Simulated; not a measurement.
# SePb, PBE: a self-consistent calculation at fixed positions

Program: an electronic-structure code (development build), plane waves with its own PAW datasets. The cell is a known structure type with other elements put in, then strained and with its atoms displaced. It was generated, and needn't be a real material.

## Input

Lengths are in Å, energies in eV and positions fractional. Keys for the starting density, mixing and convergence are left out.

```yaml
crystal:
  lattice:
    - [-0.013559, 3.120219, 3.146326]
    - [3.117269, 0.012653, 3.120115]
    - [3.127694, 3.104432, 0.002229]
  atoms:
    - { symbol: Se, position: [0.296542, 0.216793, 0.263196] }
    - { symbol: Pb, position: [0.014798, 0.999454, 0.976599] }
kpoints:
  mp_grid: { grid: [5, 5, 5], shift: [0.0, 0.0, 0.0] }
magnetization:
  spin_polarized: false
scf:
  occupations: { method: fermi_dirac }
  lower_state_search: "off"
hamiltonian:
  pseudopotentials: { kind: paw }
  xc: pbe
basis:
  ecutwfc: 420
```

## Result

- Free energy: -17375.2634 eV per cell, -8687.6317 eV per atom (its zero depends on the PAW datasets)
- Energy extrapolated to zero smearing: -17375.2539 eV per cell
- Valence electrons: 30
- k-points at the start of the run: 63
- Spin: not polarised

Electrons near each atom are the smooth valence density's integral over a sphere (radii in Å: Se 1.40, Pb 1.40). The spheres may overlap, only waves up to 11 Å⁻¹ are summed, and the values aren't ionic charges.

| Atom | Electrons |
|---|---|
| Se 1 | 15.20 |
| Pb 2 | 12.11 |

Long-wave Fourier components of the smooth valence density, as its integral over the cell times exp(-iG·r), in electrons:

| h k l | d, Å | Re | Im |
|---|---|---|---|
| 1 0 0 | 3.627 | 5.27 | -12.5 |
| 1 1 1 | 3.606 | 10.8 | 12.5 |
| 0 0 1 | 3.602 | 7.69 | -10.9 |
| 0 1 0 | 3.587 | 11.3 | -11.8 |
| 1 1 0 | 3.132 | -3.38 | 0.24 |
| 0 1 1 | 3.129 | -3.38 | -0.24 |
| 1 0 1 | 3.106 | -2.61 | 4.48 |
| 1 0 -1 | 2.222 | 13.4 | -2.99 |
| 2 1 1 | 2.216 | 12.8 | -3.99 |
| 1 -1 0 | 2.205 | 12.5 | -4.59 |
| 1 2 1 | 2.205 | 13.6 | 0.67 |
| 1 1 2 | 2.203 | 13.2 | -1.09 |
| 0 1 -1 | 2.195 | 13.1 | 1.74 |
| 2 1 0 | 1.896 | 6.49 | 6.12 |

This state isn't known to be the ground state.
